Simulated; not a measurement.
# Se4Ti2, r2SCAN with spin-orbit coupling: a self-consistent calculation at fixed positions

Program: an electronic-structure code (development build), plane waves with its own PAW datasets. The cell is a known structure type with other elements put in, at an estimated volume. It was generated, and needn't be a real material.

## Input

Lengths are in Å, energies in eV and positions fractional. Keys for the starting density, mixing and convergence are left out.

```yaml
crystal:
  lattice:
    - [6.186172, 0.0, 0.0]
    - [4.139066, -1.807229, -11.453477]
    - [4.139066, 1.807229, -11.453477]
  atoms:
    - { symbol: Se, position: [0.2522, 0.062, 0.062] }
    - { symbol: Se, position: [0.7522, 0.562, 0.562] }
    - { symbol: Se, position: [0.2478, 0.438, 0.438] }
    - { symbol: Se, position: [0.7478, 0.938, 0.938] }
    - { symbol: Ti, position: [0.0, 0.0, 0.0], spin: 1, spin_axis: [0.32781, -0.3537, -0.87603] }
    - { symbol: Ti, position: [0.5, 0.5, 0.5], spin: 1, spin_axis: [0.32781, -0.3537, -0.87603] }
kpoints:
  mp_grid: { grid: [3, 5, 5], shift: [0.5, 0.0, 0.0] }
magnetization:
  noncollinear: true
  spin_orbit: true
scf:
  occupations: { method: fermi_dirac }
hamiltonian:
  pseudopotentials: { kind: paw_fr }
  xc: r2scan
basis:
  ecutwfc: 500
```

## Result

- Free energy: -26914.0641 eV per cell, -4485.6773 eV per atom (its zero depends on the PAW datasets)
- Energy extrapolated to zero smearing: -26914.0557 eV per cell
- Valence electrons: 88
- k-points at the start of the run: 38
- Spin: spinor wavefunctions, with every site's spin moment under 0.01 μB

Electrons near each atom are the smooth valence density's integral over a sphere (radii in Å: Se 1.40, Ti 1.40). The spheres may overlap, only waves up to 11 Å⁻¹ are summed, and the values aren't ionic charges.

| Atom | Electrons |
|---|---|
| Se 1 | 15.16 |
| Se 2 | 15.16 |
| Se 3 | 15.16 |
| Se 4 | 15.16 |
| Ti 5 | 11.02 |
| Ti 6 | 11.02 |

Long-wave Fourier components of the smooth valence density, as the integral over the cell of the density times exp(-iG·r), in electrons:

| h k l | d, Å | Re | Im |
|---|---|---|---|
| 0 1 1 | 11.454 | 67.0 | 0.00 |
| 0 2 2 | 5.727 | 20.9 | 0.00 |
| 0 3 3 | 3.818 | -17.4 | 0.00 |
| 1 0 1 | 3.118 | -2.76 | 0.00 |
| 1 1 0 | 3.118 | -2.76 | 0.00 |
| 2 1 1 | 3.080 | -16.0 | 0.00 |
| 2 2 2 | 3.045 | 15.2 | 0.00 |
| 1 1 2 | 3.044 | -26.2 | 0.00 |
| 1 2 1 | 3.044 | -26.2 | 0.00 |
| 1 0 -1 | 2.974 | 30.2 | 0.00 |
| 1 -1 0 | 2.974 | 30.2 | 0.00 |
| 2 0 0 | 2.909 | -28.7 | 0.00 |
| 0 4 4 | 2.863 | -28.3 | 0.00 |
| 2 3 3 | 2.822 | 43.5 | 0.00 |

This state isn't known to be the ground state.
